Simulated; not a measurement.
# Se8Tb4Cd4, a composed functional: a self-consistent calculation at fixed positions

Program: an electronic-structure code (development build), plane waves with its own PAW datasets. The cell is a known structure type with other elements put in, then strained and with its atoms displaced. It was generated, and needn't be a real material.

## Input

Lengths are in Å, energies in eV and positions fractional. Keys for the starting density, mixing and convergence are left out.

```yaml
crystal:
  lattice:
    - [6.706926, 0.057872, -0.002825]
    - [0.063386, 7.582953, -0.035083]
    - [-1.008127, -0.04193, 7.0764]
  atoms:
    - { symbol: Se, position: [0.063954, 0.21808, 0.503174] }
    - { symbol: Se, position: [0.939153, 0.717248, 0.996983] }
    - { symbol: Se, position: [0.955512, 0.759854, 0.504431] }
    - { symbol: Se, position: [0.093841, 0.26102, 0.975772] }
    - { symbol: Tb, position: [0.826194, 0.057246, 0.190919] }
    - { symbol: Tb, position: [0.204194, 0.563974, 0.271515] }
    - { symbol: Tb, position: [0.230323, 0.951825, 0.829233] }
    - { symbol: Tb, position: [0.823275, 0.453005, 0.735443] }
    - { symbol: Cd, position: [0.410145, 0.141588, 0.426014] }
    - { symbol: Cd, position: [0.588377, 0.670373, 0.012824] }
    - { symbol: Cd, position: [0.573091, 0.830636, 0.54815] }
    - { symbol: Cd, position: [0.414062, 0.329602, 0.94279] }
    - { symbol: Se, position: [0.403137, 0.618592, 0.716091] }
    - { symbol: Se, position: [0.621273, 0.113304, 0.79414] }
    - { symbol: Se, position: [0.55477, 0.403102, 0.284391] }
    - { symbol: Se, position: [0.412496, 0.902176, 0.207398] }
kpoints:
  mp_grid: { grid: [3, 3, 3], shift: [0.0, 0.0, 0.5] }
magnetization:
  spin_polarized: false
scf:
  occupations: { method: fermi_dirac }
  lower_state_search: standard
hamiltonian:
  pseudopotentials: { kind: paw }
  xc: { exchange: r2scan, correlation: pbe }
basis:
  ecutwfc: 500
```

## Result

- Free energy: -116710.7309 eV per cell, -7294.4207 eV per atom (its zero depends on the PAW datasets)
- Energy extrapolated to zero smearing: -116710.4031 eV per cell
- Valence electrons: 284
- k-points at the start of the run: 14
- Spin: not polarised

Electrons near each atom are the smooth valence density's integral over a sphere (radii in Å: Se 1.40, Tb 1.40, Cd 1.40). The spheres may overlap, only waves up to 11 Å⁻¹ are summed, and the values aren't ionic charges.

| Atom | Electrons |
|---|---|
| Se 1 | 15.20 |
| Se 2 | 15.38 |
| Se 3 | 15.15 |
| Se 4 | 15.51 |
| Tb 5 | 16.75 |
| Tb 6 | 16.86 |
| Tb 7 | 16.85 |
| Tb 8 | 16.82 |
| Cd 9 | 19.04 |
| Cd 10 | 19.10 |
| Cd 11 | 18.97 |
| Cd 12 | 19.16 |
| Se 13 | 15.43 |
| Se 14 | 15.27 |
| Se 15 | 15.33 |
| Se 16 | 15.41 |

Long-wave Fourier components of the smooth valence density, as its integral over the cell times exp(-iG·r), in electrons:

| h k l | d, Å | Re | Im |
|---|---|---|---|
| 0 1 0 | 7.582 | 3.21 | 3.02 |
| 0 0 1 | 7.076 | 13.3 | 4.64 |
| 1 0 0 | 6.639 | -36.1 | -9.59 |
| 1 0 -1 | 5.224 | 6.60 | -0.86 |
| 0 1 -1 | 5.197 | -13.6 | 2.75 |
| 0 1 1 | 5.149 | -16.2 | -8.11 |
| 1 1 0 | 5.034 | -16.4 | -4.53 |
| 1 -1 0 | 4.957 | 10.7 | 1.15 |
| 1 0 1 | 4.532 | -8.24 | 2.03 |
| 1 1 -1 | 4.340 | -14.6 | 3.90 |
| 1 -1 -1 | 4.264 | 3.97 | 0.58 |
| 1 1 1 | 3.898 | 41.6 | -2.62 |
| 1 -1 1 | 3.882 | 31.4 | -6.34 |
| 0 2 0 | 3.791 | -22.4 | -13.3 |

This state isn't known to be the ground state.
